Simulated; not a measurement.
# Sc2Mn7Al16, LDA: a self-consistent calculation at fixed positions

Program: an electronic-structure code (development build), plane waves with its own PAW datasets. The cell is a crystal's, with a point defect. It was generated, and needn't be a real material.

## Input

Lengths are in Å, energies in eV and positions fractional. Keys for the starting density, mixing and convergence are left out.

```yaml
crystal:
  lattice:
    - [-4.49043, 4.460808, 7.790733]
    - [4.470355, -4.249165, 2.463065]
    - [4.492018, 4.260791, -2.480458]
  atoms:
    - { symbol: Sc, position: [0.994185, 0.012243, 0.013325] }
    - { symbol: Sc, position: [0.497435, 0.501361, 0.979649] }
    - { symbol: Mn, position: [0.253209, 0.253265, 0.503854] }
    - { symbol: Mn, position: [0.748148, 0.752496, 0.4917] }
    - { symbol: Mn, position: [0.760795, 0.274149, 0.999009] }
    - { symbol: Mn, position: [0.00088, 0.007544, 0.518424] }
    - { symbol: Mn, position: [0.48754, 0.483971, 0.499651] }
    - { symbol: Mn, position: [0.984909, 0.47056, 0.995915] }
    - { symbol: Mn, position: [0.496057, 0.971808, 0.974766] }
    - { symbol: Al, position: [0.234167, 0.031482, 0.764262] }
    - { symbol: Al, position: [0.749617, 0.542068, 0.751657] }
    - { symbol: Al, position: [0.131569, 0.34612, 0.784753] }
    - { symbol: Al, position: [0.638524, 0.855245, 0.772987] }
    - { symbol: Al, position: [0.236688, 0.485429, 0.206822] }
    - { symbol: Al, position: [0.764361, 0.977387, 0.252682] }
    - { symbol: Al, position: [0.363147, 0.152807, 0.196038] }
    - { symbol: Al, position: [0.866017, 0.640122, 0.228261] }
    - { symbol: Al, position: [0.004025, 0.308376, 0.319942] }
    - { symbol: Al, position: [0.478956, 0.82946, 0.339282] }
    - { symbol: Al, position: [0.18973, 0.81714, 0.341278] }
    - { symbol: Al, position: [0.651346, 0.296389, 0.308766] }
    - { symbol: Al, position: [0.987314, 0.641044, 0.652691] }
    - { symbol: Al, position: [0.495045, 0.132463, 0.653362] }
    - { symbol: Al, position: [0.33579, 0.665231, 0.663225] }
    - { symbol: Al, position: [0.844516, 0.165832, 0.664207] }
kpoints:
  mp_grid: { grid: [2, 3, 3], shift: [0.5, 0.0, 0.5] }
magnetization:
  spin_polarized: false
scf:
  occupations: { method: gaussian, width: 0.0392 }
  lower_state_search: "off"
hamiltonian:
  pseudopotentials: { kind: paw }
  xc: lda
basis:
  ecutwfc: 420
```

## Result

- Free energy: -39276.1285 eV per cell, -1571.0451 eV per atom (its zero depends on the PAW datasets)
- Energy extrapolated to zero smearing: -39276.1208 eV per cell
- Valence electrons: 175
- k-points at the start of the run: 9
- Spin: not polarised

Electrons near each atom are the smooth valence density's integral over a sphere (radii in Å: Sc 1.40, Mn 1.40, Al 1.40). The spheres may overlap, only waves up to 11 Å⁻¹ are summed, and the values aren't ionic charges.

| Atom | Electrons |
|---|---|
| Sc 1 | 9.52 |
| Sc 2 | 9.46 |
| Mn 3 | 14.82 |
| Mn 4 | 14.89 |
| Mn 5 | 14.83 |
| Mn 6 | 14.97 |
| Mn 7 | 14.77 |
| Mn 8 | 14.94 |
| Mn 9 | 14.67 |
| Al 10 | 2.37 |
| Al 11 | 2.44 |
| Al 12 | 2.38 |
| Al 13 | 2.37 |
| Al 14 | 2.38 |
| Al 15 | 2.48 |
| Al 16 | 2.23 |
| Al 17 | 2.30 |
| Al 18 | 2.40 |
| Al 19 | 2.19 |
| Al 20 | 2.12 |
| Al 21 | 2.17 |
| Al 22 | 2.16 |
| Al 23 | 2.24 |
| Al 24 | 2.28 |
| Al 25 | 2.34 |

Long-wave Fourier components of the smooth valence density, as its integral over the cell times exp(-iG·r), in electrons:

| h k l | d, Å | Re | Im |
|---|---|---|---|
| 1 0 0 | 8.973 | 0.89 | 13.7 |
| 1 0 -1 | 6.238 | 0.94 | 17.3 |
| 0 0 1 | 6.218 | -0.95 | 4.01 |
| 0 1 0 | 6.208 | -1.50 | -16.4 |
| 1 -1 0 | 6.200 | 27.0 | 5.19 |
| 0 1 -1 | 4.921 | -2.99 | -13.9 |
| 2 0 0 | 4.486 | 25.4 | 8.31 |
| 1 -1 -1 | 4.481 | -67.9 | 2.47 |
| 2 0 -1 | 4.456 | 25.3 | -1.61 |
| 1 1 0 | 4.440 | 0.14 | -7.31 |
| 1 0 1 | 4.433 | 2.23 | 12.4 |
| 2 -1 0 | 4.432 | 0.26 | -12.3 |
| 1 1 -1 | 4.324 | -0.75 | -9.85 |
| 1 -1 1 | 4.305 | -67.8 | 2.17 |

This state isn't known to be the ground state.
